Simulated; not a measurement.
# Cs2N2O6, PBEsol: a self-consistent calculation at fixed positions

Program: an electronic-structure code (development build), plane waves with its own PAW datasets. The cell is strained, with displaced atoms. It was generated, and needn't be a real material.

## Input

Lengths are in Å, energies in eV and positions fractional. Keys for the starting density, mixing and convergence are left out.

```yaml
crystal:
  lattice:
    - [5.832527, -0.080895, 0.160939]
    - [-0.071276, 5.207651, 0.008983]
    - [0.137255, 0.008695, 4.880626]
  atoms:
    - { symbol: Cs, position: [0.994883, 0.484066, 0.592419] }
    - { symbol: Cs, position: [0.497676, 0.002492, 0.4017] }
    - { symbol: "N", position: [0.012136, 0.000779, 0.989952] }
    - { symbol: "N", position: [0.515475, 0.499645, 0.0048] }
    - { symbol: O, position: [0.183903, 0.98957, 0.856261] }
    - { symbol: O, position: [0.813192, 0.994756, 0.894162] }
    - { symbol: O, position: [0.675239, 0.488725, 0.112718] }
    - { symbol: O, position: [0.327353, 0.498889, 0.132801] }
    - { symbol: O, position: [0.002561, 0.990804, 0.234702] }
    - { symbol: O, position: [0.516362, 0.495297, 0.771494] }
kpoints:
  mp_grid: { grid: [3, 4, 4], shift: [0.0, 0.5, 0.5] }
magnetization:
  spin_polarized: false
scf:
  occupations: { method: fermi_dirac }
  lower_state_search: "off"
hamiltonian:
  pseudopotentials: { kind: paw }
  xc: pbesol
basis:
  ecutwfc: 420
```

## Result

- Free energy: -15286.8144 eV per cell, -1528.6814 eV per atom (its zero depends on the PAW datasets)
- Energy extrapolated to zero smearing: -15286.8144 eV per cell
- Valence electrons: 64
- k-points at the start of the run: 24
- Spin: not polarised

Electrons near each atom are the smooth valence density's integral over a sphere (radii in Å: Cs 1.40, N 1.02, O 0.95). The spheres may overlap, only waves up to 11 Å⁻¹ are summed, and the values aren't ionic charges.

| Atom | Electrons |
|---|---|
| Cs 1 | 6.72 |
| Cs 2 | 6.73 |
| N 3 | 7.27 |
| N 4 | 8.04 |
| O 5 | 6.18 |
| O 6 | 5.95 |
| O 7 | 6.41 |
| O 8 | 6.07 |
| O 9 | 6.14 |
| O 10 | 6.31 |

Long-wave Fourier components of the smooth valence density, as the integral over the cell of the density times exp(-iG·r), in electrons:

| h k l | d, Å | Re | Im |
|---|---|---|---|
| 1 0 0 | 5.824 | -0.70 | 0.76 |
| 0 1 0 | 5.206 | -0.01 | -0.46 |
| 0 0 1 | 4.875 | 14.8 | -0.04 |
| 1 -1 0 | 3.936 | 16.1 | -1.74 |
| 1 0 1 | 3.845 | -1.16 | 2.73 |
| 1 1 0 | 3.829 | 17.1 | -0.87 |
| 1 0 -1 | 3.640 | -0.40 | 0.09 |
| 0 1 1 | 3.567 | -0.26 | 0.06 |
| 0 1 -1 | 3.550 | -0.30 | 0.74 |
| 1 -1 1 | 3.115 | 18.5 | -0.77 |
| 1 1 1 | 3.072 | 19.4 | 0.18 |
| 1 -1 -1 | 3.013 | 15.7 | -0.37 |
| 1 1 -1 | 2.954 | 15.2 | 0.62 |
| 2 0 0 | 2.912 | 8.42 | -1.69 |

This state isn't known to be the ground state.
